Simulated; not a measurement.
# F6PdK2, r2SCAN: a self-consistent calculation at fixed positions

Program: an electronic-structure code (development build), plane waves with its own PAW datasets. The cell matches entry 1534219 of the Crystallography Open Database, at 0.996 times its volume per atom.

## Input

Lengths are in Å, energies in eV and positions fractional. Keys for the starting density, mixing and convergence are left out.

```yaml
crystal:
  lattice:
    - [5.71003051, 0.0, 0.0]
    - [-2.85501525, 4.94503424, 0.0]
    - [0.0, 0.0, 4.66131055]
  atoms:
    - { symbol: F, position: [0.15, 0.85, 0.24] }
    - { symbol: F, position: [0.15, 0.3, 0.24] }
    - { symbol: F, position: [0.7, 0.85, 0.24] }
    - { symbol: F, position: [0.85, 0.15, 0.76] }
    - { symbol: F, position: [0.3, 0.15, 0.76] }
    - { symbol: F, position: [0.85, 0.7, 0.76] }
    - { symbol: Pd, position: [0.0, 0.0, 0.0] }
    - { symbol: K, position: [0.6667, 0.3333, 0.7] }
    - { symbol: K, position: [0.3333, 0.6667, 0.3] }
kpoints:
  mp_grid: { grid: [4, 4, 4], shift: [0.0, 0.0, 0.5] }
magnetization:
  spin_polarized: false
scf:
  occupations: { method: fermi_dirac }
  lower_state_search: "off"
hamiltonian:
  pseudopotentials: { kind: paw }
  xc: r2scan
basis:
  ecutwfc: 500
```

## Result

- Free energy: -14920.5873 eV per cell, -1657.8430 eV per atom (its zero depends on the PAW datasets)
- Energy extrapolated to zero smearing: -14920.5873 eV per cell
- Valence electrons: 78
- k-points at the start of the run: 20
- Spin: not polarised

Electrons near each atom are the smooth valence density's integral over a sphere (radii in Å: F 0.96, Pd 1.40, K 1.40). The spheres may overlap, only waves up to 11 Å⁻¹ are summed, and the values aren't ionic charges.

| Atom | Electrons |
|---|---|
| F 1 | 6.86 |
| F 2 | 6.86 |
| F 3 | 6.86 |
| F 4 | 6.86 |
| F 5 | 6.86 |
| F 6 | 6.86 |
| Pd 7 | 18.79 |
| K 8 | 9.31 |
| K 9 | 9.31 |

Long-wave Fourier components of the smooth valence density, as its integral over the cell times exp(-iG·r), in electrons:

| h k l | d, Å | Re | Im |
|---|---|---|---|
| 0 1 0 | 4.945 | 19.0 | 0.00 |
| 1 0 0 | 4.945 | 19.0 | 0.00 |
| 1 -1 0 | 4.945 | 19.0 | 0.00 |
| 0 0 1 | 4.661 | 12.5 | 0.00 |
| 0 1 1 | 3.392 | 31.9 | 0.00 |
| 0 1 -1 | 3.392 | -2.47 | 0.00 |
| 1 0 1 | 3.392 | -2.47 | 0.00 |
| 1 0 -1 | 3.392 | 31.9 | 0.00 |
| 1 -1 1 | 3.392 | 31.9 | 0.00 |
| 1 -1 -1 | 3.392 | -2.46 | 0.00 |
| 1 1 0 | 2.855 | 10.9 | 0.00 |
| 1 -2 0 | 2.855 | 10.9 | 0.00 |
| 2 -1 0 | 2.855 | 10.9 | 0.00 |
| 0 2 0 | 2.473 | -8.52 | 0.00 |

This state isn't known to be the ground state.
